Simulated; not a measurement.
# BiTiF4, HSE06: a self-consistent calculation at fixed positions

Program: an electronic-structure code (development build), plane waves with its own PAW datasets. The cell is a known structure type with other elements put in, at an estimated volume. It was generated, and needn't be a real material.

## Input

Lengths are in Å, energies in eV and positions fractional. Keys for the starting density, mixing and convergence are left out.

```yaml
crystal:
  lattice:
    - [3.69119016, 0.0, 0.0]
    - [0.0, 3.69119016, 0.0]
    - [0.0, 0.0, 6.4949699]
  atoms:
    - { symbol: Bi, position: [0.5, 0.5, 0.5], spin: 0.0 }
    - { symbol: Ti, position: [0.0, 0.0, 0.0], spin: 1.0 }
    - { symbol: F, position: [0.5, 0.0, 0.0], spin: 0.0 }
    - { symbol: F, position: [0.0, 0.5, 0.0], spin: 0.0 }
    - { symbol: F, position: [0.0, 0.0, 0.2728], spin: 0.0 }
    - { symbol: F, position: [0.0, 0.0, 0.7272], spin: 0.0 }
kpoints:
  mp_grid: { grid: [5, 5, 3], shift: [0, 0, 0] }
magnetization:
  spin_polarized: true
scf:
  occupations: { method: fermi_dirac }
hamiltonian:
  pseudopotentials: { kind: paw }
  xc: hse06
basis:
  ecutwfc: 420
```

## Result

- Free energy: -18135.1920 eV per cell, -3022.5320 eV per atom (its zero depends on the PAW datasets)
- Energy extrapolated to zero smearing: -18135.1804 eV per cell
- Valence electrons: 55
- k-points at the start of the run: 12
- Spin: collinear
- Total spin moment of the cell: about 1.4 μB

Electrons near each atom are the smooth valence density's integral over a sphere (radii in Å: Bi 1.40, Ti 1.40, F 0.96). The spheres may overlap, only waves up to 11 Å⁻¹ are summed, and the values aren't ionic charges. The spin moments are the program's own, from other spheres that don't overlap.

| Atom | Electrons | Spin moment, μB |
|---|---|---|
| Bi 1 | 12.61 | 0.41 |
| Ti 2 | 13.17 | 0.28 |
| F 3 | 6.87 | 0.01 |
| F 4 | 6.87 | 0.01 |
| F 5 | 6.80 | 0.02 |
| F 6 | 6.80 | 0.02 |

Long-wave Fourier components of the smooth valence density, as its integral over the cell times exp(-iG·r), in electrons:

| h k l | d, Å | Re | Im |
|---|---|---|---|
| 0 0 1 | 6.495 | 8.95 | 0.00 |
| 0 1 0 | 3.691 | 10.6 | 0.00 |
| 1 0 0 | 3.691 | 10.6 | 0.00 |
| 0 0 2 | 3.248 | 16.4 | 0.00 |
| 0 1 1 | 3.209 | 14.3 | 0.00 |
| 0 1 -1 | 3.209 | 14.3 | 0.00 |
| 1 0 1 | 3.209 | 14.3 | 0.00 |
| 1 0 -1 | 3.209 | 14.3 | 0.00 |
| 1 1 0 | 2.610 | 13.0 | 0.00 |
| 1 -1 0 | 2.610 | 13.0 | 0.00 |
| 0 1 2 | 2.438 | -9.36 | 0.00 |
| 0 1 -2 | 2.438 | -9.36 | 0.00 |
| 1 0 2 | 2.438 | -9.36 | 0.00 |
| 1 0 -2 | 2.438 | -9.36 | 0.00 |

This state isn't known to be the ground state. A hybrid can settle in a wrong state on a partly filled d or f shell, so these values are doubtful.
